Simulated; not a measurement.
# Ag2Cd2, r2SCAN with spin-orbit coupling: a self-consistent calculation at fixed positions

Program: an electronic-structure code (development build), plane waves with its own PAW datasets. The cell is a known structure type with other elements put in, then strained and with its atoms displaced. It was generated, and needn't be a real material.

## Input

Lengths are in Å, energies in eV and positions fractional. Keys for the starting density, mixing and convergence are left out.

```yaml
crystal:
  lattice:
    - [3.076281, 0.001301, 0.001107]
    - [0.001687, 3.989864, 0.005595]
    - [0.002451, 0.009548, 6.815857]
  atoms:
    - { symbol: Ag, position: [0.996293, 0.493513, 0.443085] }
    - { symbol: Ag, position: [0.502861, 0.989721, 0.555767] }
    - { symbol: Cd, position: [0.996585, 0.009855, 0.234606] }
    - { symbol: Cd, position: [0.504606, 0.537465, 0.768212] }
kpoints:
  mp_grid: { grid: [6, 5, 3], shift: [0.0, 0.5, 0.0] }
magnetization:
  noncollinear: true
  spin_orbit: true
scf:
  occupations: { method: fermi_dirac, width: 0.0962 }
hamiltonian:
  pseudopotentials: { kind: paw_fr }
  xc: r2scan
basis:
  ecutwfc: 500
```

## Result

- Free energy: -31709.4792 eV per cell, -7927.3698 eV per atom (its zero depends on the PAW datasets)
- Energy extrapolated to zero smearing: -31709.4534 eV per cell
- Valence electrons: 78
- k-points at the start of the run: 46
- Spin: spinor wavefunctions, with every site's spin moment under 0.01 μB

Electrons near each atom are the smooth valence density's integral over a sphere (radii in Å: Ag 1.40, Cd 1.40). The spheres may overlap, only waves up to 11 Å⁻¹ are summed, and the values aren't ionic charges.

| Atom | Electrons |
|---|---|
| Ag 1 | 18.56 |
| Ag 2 | 18.59 |
| Cd 3 | 18.98 |
| Cd 4 | 18.99 |

Long-wave Fourier components of the smooth valence density, as its integral over the cell times exp(-iG·r), in electrons:

| h k l | d, Å | Re | Im |
|---|---|---|---|
| 0 0 1 | 6.816 | -28.8 | -0.15 |
| 0 1 0 | 3.990 | 0.38 | 3.05 |
| 0 1 1 | 3.447 | -5.04 | -19.0 |
| 0 1 -1 | 3.439 | 4.57 | 19.0 |
| 0 0 2 | 3.408 | -7.60 | 0.66 |
| 1 0 0 | 3.076 | 0.00 | 1.22 |
| 1 0 1 | 2.805 | -0.27 | -34.2 |
| 1 0 -1 | 2.803 | -0.12 | 33.4 |
| 0 1 2 | 2.595 | -0.29 | -21.2 |
| 0 1 -2 | 2.588 | -0.30 | 17.5 |
| 1 1 0 | 2.437 | 1.37 | -4.62 |
| 1 -1 0 | 2.435 | 1.50 | 4.36 |
| 1 1 1 | 2.297 | 23.0 | 0.36 |
| 1 -1 -1 | 2.294 | 22.2 | -0.47 |

This state isn't known to be the ground state.
